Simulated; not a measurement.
# Rh4Th2, ωPBEh: a self-consistent calculation at fixed positions

Program: an electronic-structure code (development build), plane waves with its own PAW datasets. The cell is a known structure type with other elements put in, at an estimated volume. It was generated, and needn't be a real material.

## Input

Lengths are in Å, energies in eV and positions fractional. Keys for the starting density, mixing and convergence are left out.

```yaml
crystal:
  lattice:
    - [0.0, 3.832054, 3.832054]
    - [3.832054, 0.0, 3.832054]
    - [3.832054, 3.832054, 0.0]
  atoms:
    - { symbol: Rh, position: [0.625, 0.625, 0.625] }
    - { symbol: Rh, position: [0.125, 0.625, 0.625] }
    - { symbol: Rh, position: [0.625, 0.625, 0.125] }
    - { symbol: Rh, position: [0.625, 0.125, 0.625] }
    - { symbol: Th, position: [0.0, 0.0, 0.0] }
    - { symbol: Th, position: [0.25, 0.25, 0.25] }
kpoints:
  mp_grid: { grid: [2, 2, 2], shift: [0, 0, 0] }
magnetization:
  spin_polarized: false
scf:
  occupations: { method: fermi_dirac, width: 0.0581 }
hamiltonian:
  pseudopotentials: { kind: paw }
  xc: wpbeh
basis:
  ecutwfc: 420
```

## Result

The hybrid ran on the mesh above. Its free energy and density were then corrected to a 4×4×4 mesh, by adding the change that a PBE run showed between the two meshes.

- Free energy: -52058.5892 eV per cell, -8676.4315 eV per atom (its zero depends on the PAW datasets)
- Valence electrons: 92
- k-points at the start of the run: 3
- Spin: not polarised

Electrons near each atom are the smooth valence density's integral over a sphere (radii in Å: Rh 1.40, Th 1.40). The spheres may overlap, only waves up to 11 Å⁻¹ are summed, and the values aren't ionic charges.

| Atom | Electrons |
|---|---|
| Rh 1 | 16.43 |
| Rh 2 | 16.43 |
| Rh 3 | 16.43 |
| Rh 4 | 16.43 |
| Th 5 | 8.59 |
| Th 6 | 8.59 |

Long-wave Fourier components of the smooth valence density, as the integral over the cell of the density times exp(-iG·r), in electrons:

| h k l | d, Å | Re | Im |
|---|---|---|---|
| 0 1 0 | 4.425 | -12.5 | 12.5 |
| 1 0 0 | 4.425 | -12.5 | 12.5 |
| 1 1 1 | 4.425 | -12.5 | -12.5 |
| 0 0 1 | 4.425 | -12.5 | 12.5 |
| 1 1 2 | 2.710 | 5.82 | 0.00 |
| 1 -1 0 | 2.710 | 5.82 | 0.00 |
| 0 1 -1 | 2.710 | 5.82 | 0.00 |
| 1 0 -1 | 2.710 | 5.82 | 0.00 |
| 1 2 1 | 2.710 | 5.82 | 0.00 |
| 2 1 1 | 2.710 | 5.82 | 0.00 |
| 0 2 1 | 2.311 | 13.4 | 13.4 |
| 1 2 2 | 2.311 | 13.4 | -13.4 |
| 1 -1 1 | 2.311 | 13.4 | -13.4 |
| 1 -1 -1 | 2.311 | 13.4 | 13.4 |

This state isn't known to be the ground state.
